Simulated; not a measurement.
# SrAs2Se6, a composed functional: a self-consistent calculation at fixed positions

Program: an electronic-structure code (development build), plane waves with its own PAW datasets. The cell is a known structure type with other elements put in, at an estimated volume. It was generated, and needn't be a real material.

## Input

Lengths are in Å, energies in eV and positions fractional. Keys for the starting density, mixing and convergence are left out.

```yaml
crystal:
  lattice:
    - [3.109494, 5.385799, 0.0]
    - [-3.109494, 5.385799, 0.0]
    - [0.0, 0.0, 6.329275]
  atoms:
    - { symbol: Sr, position: [0.0, 0.0, 0.0] }
    - { symbol: As, position: [0.33333, 0.33334, 0.5] }
    - { symbol: As, position: [0.66667, 0.66666, 0.5] }
    - { symbol: Se, position: [0.3798, 0.6202, 0.3035] }
    - { symbol: Se, position: [0.0, 0.3798, 0.3035] }
    - { symbol: Se, position: [0.6202, 0.0, 0.3035] }
    - { symbol: Se, position: [0.0, 0.6202, 0.6965] }
    - { symbol: Se, position: [0.6202, 0.3798, 0.6965] }
    - { symbol: Se, position: [0.3798, 0.0, 0.6965] }
kpoints:
  mp_grid: { grid: [4, 4, 3], shift: [0.0, 0.0, 0.0] }
magnetization:
  spin_polarized: false
scf:
  occupations: { method: fermi_dirac, width: 0.115 }
  lower_state_search: "off"
hamiltonian:
  pseudopotentials: { kind: paw }
  xc: { exchange: r2scan, correlation: pbe }
basis:
  ecutwfc: 500
```

## Result

- Free energy: -46148.2405 eV per cell, -5127.5823 eV per atom (its zero depends on the PAW datasets)
- Energy extrapolated to zero smearing: -46148.2369 eV per cell
- Valence electrons: 136
- k-points at the start of the run: 9
- Spin: not polarised

Electrons near each atom are the smooth valence density's integral over a sphere (radii in Å: Sr 1.40, As 1.40, Se 1.40). The spheres may overlap, only waves up to 11 Å⁻¹ are summed, and the values aren't ionic charges.

| Atom | Electrons |
|---|---|
| Sr 1 | 8.01 |
| As 2 | 14.92 |
| As 3 | 14.92 |
| Se 4 | 15.33 |
| Se 5 | 15.33 |
| Se 6 | 15.33 |
| Se 7 | 15.33 |
| Se 8 | 15.33 |
| Se 9 | 15.33 |

Long-wave Fourier components of the smooth valence density, as its integral over the cell times exp(-iG·r), in electrons:

| h k l | d, Å | Re | Im |
|---|---|---|---|
| 0 0 1 | 6.329 | -47.5 | 0.00 |
| 0 1 0 | 5.386 | -18.2 | 0.00 |
| 1 0 0 | 5.386 | -18.2 | 0.00 |
| 1 1 0 | 5.386 | -18.2 | 0.00 |
| 0 1 1 | 4.102 | 21.6 | 0.00 |
| 0 1 -1 | 4.102 | 21.6 | 0.00 |
| 1 0 1 | 4.102 | 21.6 | 0.00 |
| 1 0 -1 | 4.102 | 21.6 | 0.00 |
| 1 1 1 | 4.102 | 21.6 | 0.00 |
| 1 1 -1 | 4.102 | 21.6 | 0.00 |
| 0 0 2 | 3.165 | -27.4 | 0.00 |
| 1 2 0 | 3.110 | -6.09 | 0.00 |
| 1 -1 0 | 3.110 | -6.09 | 0.00 |
| 2 1 0 | 3.110 | -6.09 | 0.00 |

This state isn't known to be the ground state.
